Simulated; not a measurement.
# Bi4As10Ge2, r2SCAN: a self-consistent calculation at fixed positions

Program: an electronic-structure code (development build), plane waves with its own PAW datasets. The cell is disordered. It was generated, and needn't be a real material.

## Input

Lengths are in Å, energies in eV and positions fractional. Keys for the starting density, mixing and convergence are left out.

```yaml
crystal:
  lattice:
    - [8.208171, 0.95136, 0.046637]
    - [0.391008, 6.358823, 0.302471]
    - [0.23897, 0.317135, 7.100173]
  atoms:
    - { symbol: Bi, position: [0.000171, 0.916258, 0.143579] }
    - { symbol: Bi, position: [0.624999, 0.35819, 0.537198] }
    - { symbol: Bi, position: [0.558977, 0.664254, 0.163917] }
    - { symbol: Bi, position: [0.744506, 0.852707, 0.468979] }
    - { symbol: As, position: [0.766776, 0.575255, 0.824376] }
    - { symbol: As, position: [0.003638, 0.122768, 0.498387] }
    - { symbol: As, position: [0.439453, 0.234921, 0.879152] }
    - { symbol: As, position: [0.200697, 0.504639, 0.059396] }
    - { symbol: As, position: [0.910596, 0.490573, 0.263592] }
    - { symbol: As, position: [0.161806, 0.832672, 0.772838] }
    - { symbol: Ge, position: [0.664894, 0.195464, 0.160487] }
    - { symbol: Ge, position: [0.400631, 0.019437, 0.573518] }
    - { symbol: As, position: [0.312603, 0.053694, 0.204082] }
    - { symbol: As, position: [0.043115, 0.262024, 0.847351] }
    - { symbol: As, position: [0.775513, 0.027041, 0.827696] }
    - { symbol: As, position: [0.209958, 0.42589, 0.536255] }
kpoints:
  mp_grid: { grid: [3, 3, 3], shift: [0.5, 0.5, 0.5] }
magnetization:
  spin_polarized: false
scf:
  occupations: { method: fermi_dirac }
  lower_state_search: "off"
hamiltonian:
  pseudopotentials: { kind: paw }
  xc: r2scan
basis:
  ecutwfc: 500
```

## Result

- Free energy: -106887.0877 eV per cell, -6680.4430 eV per atom (its zero depends on the PAW datasets)
- Energy extrapolated to zero smearing: -106886.9501 eV per cell
- Valence electrons: 238
- k-points at the start of the run: 14
- Spin: not polarised

Electrons near each atom are the smooth valence density's integral over a sphere (radii in Å: Bi 1.40, As 1.40, Ge 1.40). The spheres may overlap, only waves up to 11 Å⁻¹ are summed, and the values aren't ionic charges.

| Atom | Electrons |
|---|---|
| Bi 1 | 12.84 |
| Bi 2 | 12.84 |
| Bi 3 | 12.79 |
| Bi 4 | 12.87 |
| As 5 | 13.86 |
| As 6 | 13.93 |
| As 7 | 13.92 |
| As 8 | 13.86 |
| As 9 | 13.93 |
| As 10 | 13.86 |
| Ge 11 | 12.79 |
| Ge 12 | 12.75 |
| As 13 | 13.88 |
| As 14 | 13.88 |
| As 15 | 13.95 |
| As 16 | 13.74 |

Long-wave Fourier components of the smooth valence density, as its integral over the cell times exp(-iG·r), in electrons:

| h k l | d, Å | Re | Im |
|---|---|---|---|
| 1 0 0 | 8.131 | 13.5 | 5.61 |
| 0 0 1 | 7.077 | 5.53 | 3.75 |
| 0 1 0 | 6.254 | 12.4 | -27.5 |
| 1 1 0 | 5.432 | -11.0 | 2.79 |
| 1 0 1 | 5.414 | 6.03 | -0.01 |
| 1 0 -1 | 5.265 | -2.08 | -7.69 |
| 0 1 1 | 4.904 | 0.82 | 10.4 |
| 1 -1 0 | 4.589 | 5.96 | -8.94 |
| 1 1 1 | 4.521 | -0.58 | 15.3 |
| 0 1 -1 | 4.495 | -16.9 | -2.67 |
| 1 1 -1 | 4.124 | 13.5 | 6.98 |
| 2 0 0 | 4.066 | -15.0 | -13.4 |
| 1 -1 -1 | 3.938 | -3.95 | -10.1 |
| 1 -1 1 | 3.768 | -5.67 | 0.32 |

This state isn't known to be the ground state.
